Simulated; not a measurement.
# NaNiO2, PBE0: a self-consistent calculation at fixed positions

Program: an electronic-structure code (development build), plane waves with its own PAW datasets. The cell is a known structure type with other elements put in, at an estimated volume. It was generated, and needn't be a real material.

## Input

Lengths are in Å, energies in eV and positions fractional. Keys for the starting density, mixing and convergence are left out.

```yaml
crystal:
  lattice:
    - [0.81122726, -2.89280108, 0.0]
    - [0.0, 1.56014241, -2.56755426]
    - [4.75221575, 2.89280108, 0.0]
  atoms:
    - { symbol: Na, position: [0.0, 0.0, 0.0] }
    - { symbol: Ni, position: [0.5, 0.5, 0.5], spin: 2.0 }
    - { symbol: O, position: [0.222, 0.778, 0.666] }
    - { symbol: O, position: [0.778, 0.222, 0.334] }
kpoints:
  mp_grid: { grid: [7, 7, 4], shift: [0, 0, 0] }
magnetization:
  spin_polarized: true
scf:
  occupations: { method: fermi_dirac, width: 0.1008 }
hamiltonian:
  pseudopotentials: { kind: paw }
  xc: pbe0
basis:
  ecutwfc: 420
```

## Result

- Free energy: -8458.7423 eV per cell, -2114.6856 eV per atom (its zero depends on the PAW datasets)
- Energy extrapolated to zero smearing: -8458.7386 eV per cell
- Valence electrons: 39
- k-points at the start of the run: 60
- Spin: collinear
- Total spin moment of the cell: about 1.0 μB

Electrons near each atom are the smooth valence density's integral over a sphere (radii in Å: Na 1.40, Ni 1.38, O 0.95). The spheres may overlap, only waves up to 11 Å⁻¹ are summed, and the values aren't ionic charges. The spin moments are the program's own, from other spheres that don't overlap.

| Atom | Electrons | Spin moment, μB |
|---|---|---|
| Na 1 | 8.44 | 0.01 |
| Ni 2 | 18.46 | 1.13 |
| O 3 | 5.70 | -0.09 |
| O 4 | 5.70 | -0.09 |

Long-wave Fourier components of the smooth valence density, as its integral over the cell times exp(-iG·r), in electrons:

| h k l | d, Å | Re | Im |
|---|---|---|---|
| 0 0 1 | 5.286 | -13.8 | 0.00 |
| 0 0 2 | 2.643 | 14.7 | 0.00 |
| 0 1 0 | 2.568 | -4.78 | 0.00 |
| 1 -1 -1 | 2.568 | -4.78 | 0.00 |
| 1 0 0 | 2.568 | -4.78 | 0.00 |
| 0 1 1 | 2.472 | 10.9 | 0.00 |
| 1 0 -1 | 2.472 | 10.9 | 0.00 |
| 1 -1 0 | 2.472 | 10.9 | 0.00 |
| 0 1 -1 | 2.175 | 22.0 | 0.00 |
| 1 -1 -2 | 2.175 | 22.0 | 0.00 |
| 1 0 1 | 2.175 | 22.0 | 0.00 |
| 0 1 2 | 2.012 | -0.49 | 0.00 |
| 1 0 -2 | 2.012 | -0.49 | 0.00 |
| 1 -1 1 | 2.012 | -0.49 | 0.00 |

This state isn't known to be the ground state.
